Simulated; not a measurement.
# H2Al2Sr, a composed functional: a self-consistent calculation at fixed positions

Program: an electronic-structure code (development build), plane waves with its own PAW datasets. The cell is strained, with displaced atoms. It was generated, and needn't be a real material.

## Input

Lengths are in Å, energies in eV and positions fractional. Keys for the starting density, mixing and convergence are left out.

```yaml
crystal:
  lattice:
    - [2.194156, 3.716907, -0.014408]
    - [-2.308149, 3.782721, -0.038768]
    - [0.025416, -0.032032, 4.781699]
  atoms:
    - { symbol: H, position: [0.33482, 0.340967, 0.109519] }
    - { symbol: H, position: [0.654506, 0.673174, 0.909718] }
    - { symbol: Al, position: [0.317396, 0.343276, 0.468197] }
    - { symbol: Al, position: [0.668425, 0.66006, 0.528351] }
    - { symbol: Sr, position: [0.998328, 0.99586, 0.994572] }
kpoints:
  mp_grid: { grid: [5, 5, 4], shift: [0.0, 0.0, 0.0] }
magnetization:
  spin_polarized: false
scf:
  occupations: { method: gaussian, width: 0.0623 }
  lower_state_search: "off"
hamiltonian:
  pseudopotentials: { kind: paw }
  xc: { exchange: rpw86, correlation: pbe }
basis:
  ecutwfc: 420
```

## Result

- Free energy: -4711.9429 eV per cell, -942.3886 eV per atom (its zero depends on the PAW datasets)
- Energy extrapolated to zero smearing: -4711.9421 eV per cell
- Valence electrons: 18
- k-points at the start of the run: 51
- Spin: not polarised

Electrons near each atom are the smooth valence density's integral over a sphere (radii in Å: H 0.66, Al 1.40, Sr 1.40). The spheres may overlap, only waves up to 11 Å⁻¹ are summed, and the values aren't ionic charges.

| Atom | Electrons |
|---|---|
| H 1 | 0.69 |
| H 2 | 0.67 |
| Al 3 | 2.30 |
| Al 4 | 2.24 |
| Sr 5 | 8.04 |

Long-wave Fourier components of the smooth valence density, as its integral over the cell times exp(-iG·r), in electrons:

| h k l | d, Å | Re | Im |
|---|---|---|---|
| 0 0 1 | 4.781 | 5.11 | 0.12 |
| 0 1 0 | 3.910 | 3.86 | 0.21 |
| 1 0 0 | 3.809 | 3.97 | -0.02 |
| 1 1 0 | 3.748 | 3.94 | 0.19 |
| 0 1 -1 | 3.051 | 5.71 | -0.05 |
| 0 1 1 | 3.003 | 3.64 | 0.43 |
| 1 0 1 | 2.982 | 3.45 | 0.26 |
| 1 0 -1 | 2.976 | 5.30 | -0.07 |
| 1 1 -1 | 2.970 | 3.54 | -0.06 |
| 1 1 1 | 2.931 | 5.32 | 0.33 |
| 0 0 2 | 2.391 | 4.10 | 0.18 |
| 1 -1 0 | 2.250 | 3.99 | 0.04 |
| 1 2 0 | 2.213 | 3.86 | 0.11 |
| 2 1 0 | 2.158 | 3.57 | 0.13 |

This state isn't known to be the ground state.
